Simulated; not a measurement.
# Cs2InKF6, a composed functional: a self-consistent calculation at fixed positions

Program: an electronic-structure code (development build), plane waves with its own PAW datasets. The cell is a crystal's, with a point defect. It was generated, and needn't be a real material.

## Input

Lengths are in Å, energies in eV and positions fractional. Keys for the starting density, mixing and convergence are left out.

```yaml
crystal:
  lattice:
    - [-0.118459, 4.759697, 4.768275]
    - [4.463915, 0.063468, 4.586348]
    - [4.562976, 4.676831, -0.035593]
  atoms:
    - { symbol: Cs, position: [0.259108, 0.256998, 0.24789] }
    - { symbol: Cs, position: [0.730676, 0.734401, 0.745804] }
    - { symbol: In, position: [0.976905, 0.031692, 0.988116] }
    - { symbol: K, position: [0.512337, 0.494655, 0.50035] }
    - { symbol: F, position: [0.788085, 0.267187, 0.198681] }
    - { symbol: F, position: [0.256176, 0.758176, 0.210024] }
    - { symbol: F, position: [0.182012, 0.778902, 0.790011] }
    - { symbol: F, position: [0.758803, 0.247993, 0.781098] }
    - { symbol: F, position: [0.199423, 0.209696, 0.806252] }
    - { symbol: F, position: [0.762018, 0.763915, 0.23296] }
kpoints:
  mp_grid: { grid: [2, 2, 2], shift: [0, 0, 0] }
magnetization:
  spin_polarized: false
scf:
  occupations: { method: fermi_dirac }
hamiltonian:
  pseudopotentials: { kind: paw }
  xc:
    exchange: pbe
    correlation: pbe
    exx: [{ coeff: 0.171, omega: 0.954 }, { coeff: 0.118 }]
basis:
  ecutwfc: 420
```

## Result

The hybrid ran on the mesh above. Its free energy and density were then corrected to a 3×4×4 mesh, by adding the change that a PBE run showed between the two meshes.

- Free energy: -23344.9389 eV per cell, -2334.4939 eV per atom (its zero depends on the PAW datasets)
- Valence electrons: 82
- k-points at the start of the run: 8
- Spin: not polarised

Electrons near each atom are the smooth valence density's integral over a sphere (radii in Å: Cs 1.40, In 1.40, K 1.40, F 0.96). The spheres may overlap, only waves up to 11 Å⁻¹ are summed, and the values aren't ionic charges.

| Atom | Electrons |
|---|---|
| Cs 1 | 6.69 |
| Cs 2 | 6.69 |
| In 3 | 11.83 |
| K 4 | 7.91 |
| F 5 | 6.74 |
| F 6 | 6.69 |
| F 7 | 6.73 |
| F 8 | 6.76 |
| F 9 | 6.78 |
| F 10 | 6.70 |

Long-wave Fourier components of the smooth valence density, as its integral over the cell times exp(-iG·r), in electrons:

| h k l | d, Å | Re | Im |
|---|---|---|---|
| 1 0 0 | 5.516 | 9.06 | 2.70 |
| 0 0 1 | 5.390 | 12.8 | 0.55 |
| 1 1 1 | 5.330 | 9.46 | 0.73 |
| 0 1 0 | 5.237 | 5.22 | -2.04 |
| 1 1 0 | 4.689 | 19.3 | -5.42 |
| 1 0 1 | 4.685 | 18.6 | 2.92 |
| 0 1 1 | 4.569 | 19.1 | -0.55 |
| 2 1 1 | 3.367 | 9.34 | 1.08 |
| 1 0 -1 | 3.352 | 12.5 | -3.77 |
| 1 -1 0 | 3.276 | 9.49 | 0.33 |
| 1 1 2 | 3.266 | 10.1 | 0.57 |
| 0 1 -1 | 3.264 | 9.52 | -5.58 |
| 1 2 1 | 3.199 | 8.84 | -1.37 |
| 2 1 0 | 2.884 | 4.41 | -0.21 |

This state isn't known to be the ground state.
